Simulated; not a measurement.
# O8Hg2Se2AlLiSi, r2SCAN: a self-consistent calculation at fixed positions

Program: an electronic-structure code (development build), plane waves with its own PAW datasets. The cell is a stack of two films. It was generated, and needn't be a real material.

## Input

Lengths are in Å, energies in eV and positions fractional. Keys for the starting density, mixing and convergence are left out.

```yaml
crystal:
  lattice:
    - [4.566769, -0.000735, -0.000191]
    - [-0.001013, 6.301977, -0.008689]
    - [-0.00034, -0.011184, 8.091322]
  atoms:
    - { symbol: O, position: [0.494599, 0.053945, 0.461814] }
    - { symbol: O, position: [0.030376, 0.561851, 0.219335] }
    - { symbol: Hg, position: [0.086937, 0.06254, 0.596302] }
    - { symbol: Hg, position: [0.587782, 0.565563, 0.108869] }
    - { symbol: O, position: [0.917689, 0.080401, 0.211663] }
    - { symbol: O, position: [0.423163, 0.560677, 0.47378] }
    - { symbol: Se, position: [0.598941, 0.061994, 0.233099] }
    - { symbol: Se, position: [0.080679, 0.579037, 0.468195] }
    - { symbol: O, position: [0.927104, 0.748935, 0.545939] }
    - { symbol: O, position: [0.45319, 0.865103, 0.134715] }
    - { symbol: O, position: [0.940462, 0.407493, 0.559632] }
    - { symbol: O, position: [0.427557, 0.241835, 0.135372] }
    - { symbol: Al, position: [0.731484, 0.04212, 0.834011] }
    - { symbol: Li, position: [0.748726, 0.546373, 0.817817] }
    - { symbol: Si, position: [0.246153, 0.289713, 0.849413] }
kpoints:
  mp_grid: { grid: [4, 3, 3], shift: [0.0, 0.5, 0.0] }
magnetization:
  spin_polarized: false
scf:
  occupations: { method: gaussian, width: 0.1458 }
  lower_state_search: "off"
hamiltonian:
  pseudopotentials: { kind: paw }
  xc: r2scan
basis:
  ecutwfc: 500
```

## Result

- Free energy: -44522.2232 eV per cell, -2968.1482 eV per atom (its zero depends on the PAW datasets)
- Energy extrapolated to zero smearing: -44522.2054 eV per cell
- Valence electrons: 130
- k-points at the start of the run: 19
- Spin: not polarised

Electrons near each atom are the smooth valence density's integral over a sphere (radii in Å: O 0.95, Hg 1.40, Se 1.40, Al 1.40, Li 1.40, Si 1.40). The spheres may overlap, only waves up to 11 Å⁻¹ are summed, and the values aren't ionic charges.

| Atom | Electrons |
|---|---|
| O 1 | 5.59 |
| O 2 | 5.52 |
| Hg 3 | 18.72 |
| Hg 4 | 18.68 |
| O 5 | 6.05 |
| O 6 | 5.88 |
| Se 7 | 18.82 |
| Se 8 | 19.89 |
| O 9 | 6.27 |
| O 10 | 5.91 |
| O 11 | 6.17 |
| O 12 | 5.91 |
| Al 13 | 1.81 |
| Li 14 | 2.58 |
| Si 15 | 2.94 |

Long-wave Fourier components of the smooth valence density, as its integral over the cell times exp(-iG·r), in electrons:

| h k l | d, Å | Re | Im |
|---|---|---|---|
| 0 0 1 | 8.091 | -21.8 | -30.4 |
| 0 1 0 | 6.302 | -1.42 | -0.25 |
| 0 1 -1 | 4.979 | -8.70 | -4.04 |
| 0 1 1 | 4.965 | -1.34 | 1.08 |
| 1 0 0 | 4.567 | 0.41 | 2.01 |
| 0 0 2 | 4.046 | 12.0 | -39.2 |
| 1 0 -1 | 3.977 | -46.2 | -9.86 |
| 1 0 1 | 3.977 | -24.6 | 41.6 |
| 1 -1 0 | 3.699 | -1.59 | -2.17 |
| 1 1 0 | 3.697 | -6.31 | 0.67 |
| 0 1 -2 | 3.409 | -17.9 | 18.8 |
| 0 1 2 | 3.400 | -22.0 | 4.59 |
| 1 -1 1 | 3.366 | 18.0 | 17.9 |
| 1 1 -1 | 3.365 | -8.93 | -16.8 |

This state isn't known to be the ground state.
